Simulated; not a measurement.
# AuSc, PBE0 with spin-orbit coupling: a self-consistent calculation at fixed positions

Program: an electronic-structure code (development build), plane waves with its own PAW datasets. The cell is a known structure type with other elements put in, then strained and with its atoms displaced. It was generated, and needn't be a real material.

## Input

Lengths are in Å, energies in eV and positions fractional. Keys for the starting density, mixing and convergence are left out.

```yaml
crystal:
  lattice:
    - [3.515893, 0.034181, 0.014058]
    - [0.034181, 3.379831, -0.043675]
    - [0.014058, -0.043675, 3.343985]
  atoms:
    - { symbol: Au, position: [0.021148, 0.020116, 0.031477] }
    - { symbol: Sc, position: [0.437684, 0.466235, 0.49784] }
kpoints:
  mp_grid: { grid: [3, 3, 3], shift: [0, 0, 0] }
magnetization:
  noncollinear: true
  spin_orbit: true
scf:
  occupations: { method: fermi_dirac }
hamiltonian:
  pseudopotentials: { kind: paw_fr }
  xc: pbe0
basis:
  ecutwfc: 420
```

## Result

The hybrid ran on the mesh above. Its free energy and density were then corrected to a 5×5×5 mesh, by adding the change that a PBE run showed between the two meshes.

- Free energy: -15300.1921 eV per cell, -7650.0961 eV per atom (its zero depends on the PAW datasets)
- Valence electrons: 30
- k-points at the start of the run: 14
- Spin: spinor wavefunctions, with every site's spin moment under 0.01 μB

Electrons near each atom are the smooth valence density's integral over a sphere (radii in Å: Au 1.40, Sc 1.40). The spheres may overlap, only waves up to 11 Å⁻¹ are summed, and the values aren't ionic charges.

| Atom | Electrons |
|---|---|
| Au 1 | 17.99 |
| Sc 2 | 9.46 |

Long-wave Fourier components of the smooth valence density, as its integral over the cell times exp(-iG·r), in electrons:

| h k l | d, Å | Re | Im |
|---|---|---|---|
| 1 0 0 | 3.515 | 6.62 | -4.52 |
| 0 1 0 | 3.378 | 6.14 | -3.11 |
| 0 0 1 | 3.343 | 5.81 | -2.64 |
| 1 1 0 | 2.461 | 13.3 | 0.46 |
| 1 0 1 | 2.433 | 13.5 | -1.04 |
| 1 0 -1 | 2.412 | 13.9 | 2.46 |
| 1 -1 0 | 2.412 | 14.2 | 0.83 |
| 0 1 -1 | 2.408 | 14.1 | 1.65 |
| 0 1 1 | 2.346 | 13.2 | -1.75 |
| 1 1 -1 | 1.994 | 3.50 | -2.69 |
| 1 -1 1 | 1.979 | 2.72 | -2.15 |
| 1 1 1 | 1.970 | 2.78 | -5.29 |
| 1 -1 -1 | 1.934 | 2.58 | 0.61 |
| 2 0 0 | 1.758 | 7.62 | 0.88 |

This state isn't known to be the ground state.
